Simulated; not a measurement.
# La3Rb, PBE: a self-consistent calculation at fixed positions

Program: an electronic-structure code (development build), plane waves with its own PAW datasets. The cell is a known structure type with other elements put in, then strained and with its atoms displaced. It was generated, and needn't be a real material.

## Input

Lengths are in Å, energies in eV and positions fractional. Keys for the starting density, mixing and convergence are left out.

```yaml
crystal:
  lattice:
    - [5.437713, -0.009019, -0.007666]
    - [-0.009019, 5.4649, 0.010124]
    - [-0.007666, 0.010124, 5.441569]
  atoms:
    - { symbol: La, position: [0.040176, 0.533189, 0.522659] }
    - { symbol: La, position: [0.492068, 0.036041, 0.50437] }
    - { symbol: La, position: [0.477984, 0.503519, 0.047801] }
    - { symbol: Rb, position: [0.010877, 0.060392, 0.925536] }
kpoints:
  mp_grid: { grid: [4, 4, 4], shift: [0.0, 0.5, 0.0] }
magnetization:
  spin_polarized: false
scf:
  occupations: { method: fermi_dirac, width: 0.021 }
  lower_state_search: "off"
hamiltonian:
  pseudopotentials: { kind: paw }
  xc: pbe
basis:
  ecutwfc: 420
```

## Result

- Free energy: -22015.2393 eV per cell, -5503.8098 eV per atom (its zero depends on the PAW datasets)
- Energy extrapolated to zero smearing: -22015.2343 eV per cell
- Valence electrons: 42
- k-points at the start of the run: 32
- Spin: not polarised

Electrons near each atom are the smooth valence density's integral over a sphere (radii in Å: La 1.40, Rb 1.40). The spheres may overlap, only waves up to 11 Å⁻¹ are summed, and the values aren't ionic charges.

| Atom | Electrons |
|---|---|
| La 1 | 8.24 |
| La 2 | 8.23 |
| La 3 | 8.23 |
| Rb 4 | 7.54 |

Long-wave Fourier components of the smooth valence density, as its integral over the cell times exp(-iG·r), in electrons:

| h k l | d, Å | Re | Im |
|---|---|---|---|
| 0 1 0 | 5.465 | -1.52 | -2.49 |
| 0 0 1 | 5.441 | -1.99 | 2.04 |
| 1 0 0 | 5.438 | -1.17 | -3.90 |
| 0 1 1 | 3.863 | -0.14 | 1.72 |
| 1 -1 0 | 3.861 | -0.33 | 1.25 |
| 1 0 -1 | 3.852 | -0.41 | -3.96 |
| 0 1 -1 | 3.849 | -1.68 | -4.71 |
| 1 1 0 | 3.848 | -0.11 | 1.84 |
| 1 0 1 | 3.841 | -0.15 | 5.20 |
| 1 -1 -1 | 3.156 | 16.4 | 2.93 |
| 1 1 1 | 3.143 | 16.2 | -3.98 |
| 1 -1 1 | 3.142 | 15.5 | 2.68 |
| 1 1 -1 | 3.141 | 14.7 | -3.64 |
| 0 2 0 | 2.732 | 12.0 | -5.41 |

This state isn't known to be the ground state.
